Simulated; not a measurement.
# Sr2Na2Sb2, PBE: a self-consistent calculation at fixed positions

Program: an electronic-structure code (development build), plane waves with its own PAW datasets. The cell is a known structure type with other elements put in, then strained and with its atoms displaced. It was generated, and needn't be a real material.

## Input

Lengths are in Å, energies in eV and positions fractional. Keys for the starting density, mixing and convergence are left out.

```yaml
crystal:
  lattice:
    - [4.629801, 0.021351, 0.086596]
    - [0.021351, 4.694016, 0.064904]
    - [0.147603, 0.110627, 8.095606]
  atoms:
    - { symbol: Sr, position: [0.999084, 0.979325, 0.000713] }
    - { symbol: Sr, position: [0.513433, 0.488592, 0.999019] }
    - { symbol: Na, position: [0.50406, 0.998674, 0.641345] }
    - { symbol: Na, position: [0.99279, 0.494543, 0.363682] }
    - { symbol: Sb, position: [0.497695, 0.985534, 0.201778] }
    - { symbol: Sb, position: [0.002362, 0.51079, 0.790107] }
kpoints:
  mp_grid: { grid: [4, 4, 3], shift: [0.0, 0.5, 0.5] }
magnetization:
  spin_polarized: false
scf:
  occupations: { method: fermi_dirac }
  lower_state_search: "off"
hamiltonian:
  pseudopotentials: { kind: paw }
  xc: pbe
basis:
  ecutwfc: 420
```

## Result

- Free energy: -23030.1767 eV per cell, -3838.3628 eV per atom (its zero depends on the PAW datasets)
- Energy extrapolated to zero smearing: -23030.1684 eV per cell
- Valence electrons: 68
- k-points at the start of the run: 24
- Spin: not polarised

Electrons near each atom are the smooth valence density's integral over a sphere (radii in Å: Sr 1.40, Na 1.40, Sb 1.40). The spheres may overlap, only waves up to 11 Å⁻¹ are summed, and the values aren't ionic charges.

| Atom | Electrons |
|---|---|
| Sr 1 | 8.40 |
| Sr 2 | 8.40 |
| Na 3 | 8.19 |
| Na 4 | 8.18 |
| Sb 5 | 13.46 |
| Sb 6 | 13.43 |

Long-wave Fourier components of the smooth valence density, as the integral over the cell of the density times exp(-iG·r), in electrons:

| h k l | d, Å | Re | Im |
|---|---|---|---|
| 0 0 1 | 8.089 | 14.2 | 0.39 |
| 0 1 0 | 4.693 | -0.06 | 2.12 |
| 1 0 0 | 4.627 | 0.02 | 0.80 |
| 0 1 1 | 4.108 | 0.68 | -9.30 |
| 1 0 1 | 4.082 | -0.60 | 10.3 |
| 0 0 2 | 4.045 | -9.05 | -0.86 |
| 0 1 -1 | 4.012 | 0.69 | 11.0 |
| 1 0 -1 | 3.954 | -0.80 | -9.71 |
| 1 1 0 | 3.309 | -22.6 | -0.02 |
| 1 -1 0 | 3.281 | -22.6 | -1.04 |
| 1 1 1 | 3.112 | 11.1 | 0.48 |
| 0 1 2 | 3.106 | 0.50 | -24.1 |
| 1 0 2 | 3.102 | -0.22 | 23.6 |
| 1 -1 1 | 3.048 | 13.8 | -1.60 |

This state isn't known to be the ground state.
